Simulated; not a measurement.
# IrAg2I4S, PBE: a self-consistent calculation at fixed positions

Program: an electronic-structure code (development build), plane waves with its own PAW datasets. The cell is a crystal's, with a point defect. It was generated, and needn't be a real material.

## Input

Lengths are in Å, energies in eV and positions fractional. Keys for the starting density, mixing and convergence are left out.

```yaml
crystal:
  lattice:
    - [6.378797, 0.035266, -0.028558]
    - [0.035266, 6.466494, -0.004109]
    - [-0.028558, -0.004109, 6.39216]
  atoms:
    - { symbol: Ir, position: [0.986136, 0.989342, 0.984597] }
    - { symbol: Ag, position: [0.976796, 0.536884, 0.486539] }
    - { symbol: Ag, position: [0.488369, 0.000778, 0.482268] }
    - { symbol: I, position: [0.251847, 0.279634, 0.243079] }
    - { symbol: I, position: [0.255454, 0.730075, 0.777841] }
    - { symbol: I, position: [0.731077, 0.745478, 0.23644] }
    - { symbol: I, position: [0.773806, 0.238393, 0.774496] }
    - { symbol: S, position: [0.102314, 0.91599, 0.400057] }
kpoints:
  mp_grid: { grid: [3, 3, 3], shift: [0.0, 0.0, 0.0] }
magnetization:
  spin_polarized: false
scf:
  occupations: { method: fermi_dirac }
  lower_state_search: "off"
hamiltonian:
  pseudopotentials: { kind: paw }
  xc: pbe
basis:
  ecutwfc: 420
```

## Result

- Free energy: -58066.9031 eV per cell, -7258.3629 eV per atom (its zero depends on the PAW datasets)
- Energy extrapolated to zero smearing: -58066.7983 eV per cell
- Valence electrons: 129
- k-points at the start of the run: 14
- Spin: not polarised

Electrons near each atom are the smooth valence density's integral over a sphere (radii in Å: Ir 1.40, Ag 1.40, I 1.40, S 1.32). The spheres may overlap, only waves up to 11 Å⁻¹ are summed, and the values aren't ionic charges.

| Atom | Electrons |
|---|---|
| Ir 1 | 15.78 |
| Ag 2 | 18.06 |
| Ag 3 | 18.00 |
| I 4 | 15.03 |
| I 5 | 15.05 |
| I 6 | 15.10 |
| I 7 | 15.15 |
| S 8 | 5.17 |

Long-wave Fourier components of the smooth valence density, as its integral over the cell times exp(-iG·r), in electrons:

| h k l | d, Å | Re | Im |
|---|---|---|---|
| 0 1 0 | 6.466 | 15.8 | 7.52 |
| 0 0 1 | 6.392 | -16.4 | -5.11 |
| 1 0 0 | 6.378 | 18.5 | -0.70 |
| 1 1 0 | 4.566 | -13.6 | 2.72 |
| 0 1 -1 | 4.549 | 7.83 | -4.38 |
| 0 1 1 | 4.543 | 11.3 | -2.60 |
| 1 0 -1 | 4.535 | 12.2 | -0.71 |
| 1 -1 0 | 4.516 | -15.0 | -2.03 |
| 1 0 1 | 4.495 | 8.95 | 5.25 |
| 1 1 -1 | 3.728 | 39.8 | -46.5 |
| 1 1 1 | 3.703 | 39.6 | 50.1 |
| 1 -1 -1 | 3.698 | 39.6 | 52.8 |
| 1 -1 1 | 3.679 | 32.0 | -32.8 |
| 0 2 0 | 3.233 | -4.57 | -3.02 |

This state isn't known to be the ground state.
